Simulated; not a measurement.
# N2Ag2O2C2, a composed functional: a self-consistent calculation at fixed positions

Program: an electronic-structure code (development build), plane waves with its own PAW datasets. The cell is disordered. It was generated, and needn't be a real material.

## Input

Lengths are in Å, energies in eV and positions fractional. Keys for the starting density, mixing and convergence are left out.

```yaml
crystal:
  lattice:
    - [5.11189, 0.074742, -1.64611]
    - [0.446833, 4.879899, -0.459228]
    - [-0.621497, -0.317353, 5.404771]
  atoms:
    - { symbol: "N", position: [0.156783, 0.036844, 0.868391] }
    - { symbol: "N", position: [0.731826, 0.907006, 0.326879] }
    - { symbol: Ag, position: [0.435231, 0.399557, 0.35525] }
    - { symbol: Ag, position: [0.63832, 0.954223, 0.800381] }
    - { symbol: O, position: [0.029502, 0.591893, 0.522933] }
    - { symbol: O, position: [0.377025, 0.573765, 0.890074] }
    - { symbol: C, position: [0.983513, 0.474414, 0.871876] }
    - { symbol: C, position: [0.143826, 0.904478, 0.234856] }
kpoints:
  mp_grid: { grid: [4, 4, 4], shift: [0.0, 0.0, 0.5] }
magnetization:
  spin_polarized: false
scf:
  occupations: { method: gaussian, width: 0.0572 }
  lower_state_search: "off"
hamiltonian:
  pseudopotentials: { kind: paw }
  xc: { exchange: rpw86, correlation: none }
basis:
  ecutwfc: 420
```

## Result

- Free energy: -17506.8534 eV per cell, -2188.3567 eV per atom (its zero depends on the PAW datasets)
- Energy extrapolated to zero smearing: -17506.8490 eV per cell
- Valence electrons: 68
- k-points at the start of the run: 32
- Spin: not polarised

Electrons near each atom are the smooth valence density's integral over a sphere (radii in Å: N 1.02, Ag 1.40, O 0.95, C 1.06). The spheres may overlap, only waves up to 11 Å⁻¹ are summed, and the values aren't ionic charges.

| Atom | Electrons |
|---|---|
| N 1 | 4.17 |
| N 2 | 4.14 |
| Ag 3 | 17.67 |
| Ag 4 | 17.68 |
| O 5 | 5.20 |
| O 6 | 5.23 |
| C 7 | 2.93 |
| C 8 | 2.93 |

Long-wave Fourier components of the smooth valence density, as its integral over the cell times exp(-iG·r), in electrons:

| h k l | d, Å | Re | Im |
|---|---|---|---|
| 0 0 1 | 4.927 | -2.65 | 5.23 |
| 1 0 0 | 4.879 | -16.7 | -0.26 |
| 0 1 0 | 4.846 | 0.35 | 3.00 |
| 1 0 -1 | 4.480 | 11.6 | -1.03 |
| 0 1 -1 | 3.681 | 19.4 | -10.9 |
| 1 1 -1 | 3.614 | -6.18 | 4.17 |
| 1 1 0 | 3.564 | -4.55 | 22.3 |
| 1 -1 0 | 3.325 | 6.96 | 10.4 |
| 0 1 1 | 3.266 | 3.08 | 17.5 |
| 1 -1 -1 | 3.039 | 9.04 | 22.5 |
| 1 0 1 | 2.929 | -7.05 | 3.02 |
| 1 0 -2 | 2.672 | 9.36 | 8.43 |
| 2 0 -1 | 2.649 | -21.5 | -1.40 |
| 1 -1 1 | 2.539 | -15.5 | -6.93 |

This state isn't known to be the ground state.
